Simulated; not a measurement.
# Zn3N2Zr, PBEsol: a self-consistent calculation at fixed positions

Program: an electronic-structure code (development build), plane waves with its own PAW datasets. The cell is a known structure type with other elements put in, at an estimated volume. It was generated, and needn't be a real material.

## Input

Lengths are in Å, energies in eV and positions fractional. Keys for the starting density, mixing and convergence are left out.

```yaml
crystal:
  lattice:
    - [2.366288, 4.098529, 0.0]
    - [-2.366288, 4.098529, 0.0]
    - [0.0, 0.0, 3.777856]
  atoms:
    - { symbol: Zn, position: [0.5, 0.5, 0.5] }
    - { symbol: Zn, position: [0.5, 0.0, 0.5] }
    - { symbol: Zn, position: [0.0, 0.5, 0.5] }
    - { symbol: "N", position: [0.3333, 0.3334, 0.0] }
    - { symbol: "N", position: [0.6666, 0.6667, 0.0] }
    - { symbol: Zr, position: [0.0, 0.0, 0.0] }
kpoints:
  mp_grid: { grid: [5, 5, 5], shift: [0.0, 0.0, 0.0] }
magnetization:
  spin_polarized: false
scf:
  occupations: { method: fermi_dirac, width: 0.0432 }
  lower_state_search: "off"
hamiltonian:
  pseudopotentials: { kind: paw }
  xc: pbesol
basis:
  ecutwfc: 420
```

## Result

- Free energy: -14726.2951 eV per cell, -2454.3825 eV per atom (its zero depends on the PAW datasets)
- Energy extrapolated to zero smearing: -14726.2880 eV per cell
- Valence electrons: 58
- k-points at the start of the run: 27
- Spin: not polarised

Electrons near each atom are the smooth valence density's integral over a sphere (radii in Å: Zn 1.40, N 1.02, Zr 1.40). The spheres may overlap, only waves up to 11 Å⁻¹ are summed, and the values aren't ionic charges.

| Atom | Electrons |
|---|---|
| Zn 1 | 11.71 |
| Zn 2 | 11.71 |
| Zn 3 | 11.71 |
| N 4 | 4.59 |
| N 5 | 4.59 |
| Zr 6 | 9.80 |

Long-wave Fourier components of the smooth valence density, as its integral over the cell times exp(-iG·r), in electrons:

| h k l | d, Å | Re | Im |
|---|---|---|---|
| 0 1 0 | 4.098 | -5.87 | 0.00 |
| 1 0 0 | 4.098 | -5.87 | 0.00 |
| 1 1 0 | 4.098 | -5.87 | 0.00 |
| 0 0 1 | 3.778 | -13.1 | 0.00 |
| 0 1 1 | 2.778 | 10.2 | 0.00 |
| 0 1 -1 | 2.778 | 10.2 | 0.00 |
| 1 0 1 | 2.778 | 10.2 | 0.00 |
| 1 0 -1 | 2.778 | 10.2 | 0.00 |
| 1 1 1 | 2.778 | 10.2 | 0.00 |
| 1 1 -1 | 2.778 | 10.2 | 0.00 |
| 1 -1 0 | 2.366 | 2.12 | 0.00 |
| 1 2 0 | 2.366 | 2.12 | 0.00 |
| 2 1 0 | 2.366 | 2.12 | 0.00 |
| 0 2 0 | 2.049 | 20.7 | 0.00 |

This state isn't known to be the ground state.
